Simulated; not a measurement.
# B4H9, r2SCAN: a self-consistent calculation at fixed positions

Program: an electronic-structure code (development build), plane waves with its own PAW datasets. The cell is a crystal's, with a point defect. It was generated, and needn't be a real material.

## Input

Lengths are in Å, energies in eV and positions fractional. Keys for the starting density, mixing and convergence are left out.

```yaml
crystal:
  lattice:
    - [-0.067157, -0.034598, 5.399996]
    - [3.522786, -3.565201, 2.678333]
    - [3.707498, 3.682756, -2.767708]
  atoms:
    - { symbol: B, position: [0.207752, 0.997145, 0.998157] }
    - { symbol: H, position: [0.088238, 0.329183, 0.325014] }
    - { symbol: H, position: [0.421316, 0.671165, 0.330447] }
    - { symbol: H, position: [0.086655, 0.672095, 0.671754] }
    - { symbol: H, position: [0.761592, 0.326496, 0.671288] }
    - { symbol: H, position: [0.429435, 0.997255, 0.997117] }
    - { symbol: B, position: [0.160348, 0.831964, 0.178681] }
    - { symbol: B, position: [0.996318, 0.833092, 0.819238] }
    - { symbol: B, position: [0.834055, 0.174026, 0.826682] }
    - { symbol: H, position: [0.974921, 0.997954, 0.276326] }
    - { symbol: H, position: [0.983464, 0.713755, 0.997347] }
    - { symbol: H, position: [0.696265, 0.000146, 0.738407] }
    - { symbol: H, position: [0.684937, 0.275779, 0.995465] }
kpoints:
  mp_grid: { grid: [4, 4, 4], shift: [0.0, 0.0, 0.5] }
magnetization:
  spin_polarized: false
scf:
  occupations: { method: gaussian, width: 0.0906 }
  lower_state_search: "off"
hamiltonian:
  pseudopotentials: { kind: paw }
  xc: r2scan
basis:
  ecutwfc: 500
```

## Result

- Free energy: -763.3930 eV per cell, -58.7225 eV per atom (its zero depends on the PAW datasets)
- Energy extrapolated to zero smearing: -763.3726 eV per cell
- Valence electrons: 21
- k-points at the start of the run: 32
- Spin: not polarised

Electrons near each atom are the smooth valence density's integral over a sphere (radii in Å: B 1.15, H 0.66). The spheres may overlap, only waves up to 11 Å⁻¹ are summed, and the values aren't ionic charges.

| Atom | Electrons |
|---|---|
| B 1 | 3.36 |
| H 2 | 0.41 |
| H 3 | 0.73 |
| H 4 | 0.74 |
| H 5 | 0.77 |
| H 6 | 0.77 |
| B 7 | 3.34 |
| B 8 | 3.56 |
| B 9 | 3.46 |
| H 10 | 0.72 |
| H 11 | 0.74 |
| H 12 | 0.75 |
| H 13 | 0.62 |

Long-wave Fourier components of the smooth valence density, as its integral over the cell times exp(-iG·r), in electrons:

| h k l | d, Å | Re | Im |
|---|---|---|---|
| 0 0 1 | 5.188 | 6.03 | 2.04 |
| 0 1 0 | 5.023 | 6.10 | 1.93 |
| 1 0 -1 | 4.376 | 6.51 | -2.75 |
| 1 1 -1 | 4.347 | 5.09 | -1.02 |
| 1 0 0 | 4.296 | 5.52 | -0.97 |
| 1 1 0 | 4.275 | 6.84 | 0.81 |
| 0 1 1 | 3.613 | 5.39 | 1.13 |
| 0 1 -1 | 3.605 | 2.12 | -0.14 |
| 1 0 -2 | 2.834 | -1.38 | -1.83 |
| 1 1 -2 | 2.824 | -2.56 | -2.32 |
| 1 0 1 | 2.769 | -2.27 | 0.31 |
| 1 -1 -1 | 2.765 | -0.98 | -1.67 |
| 1 1 1 | 2.765 | -0.97 | 0.00 |
| 1 -1 0 | 2.743 | -2.09 | -2.13 |

This state isn't known to be the ground state.
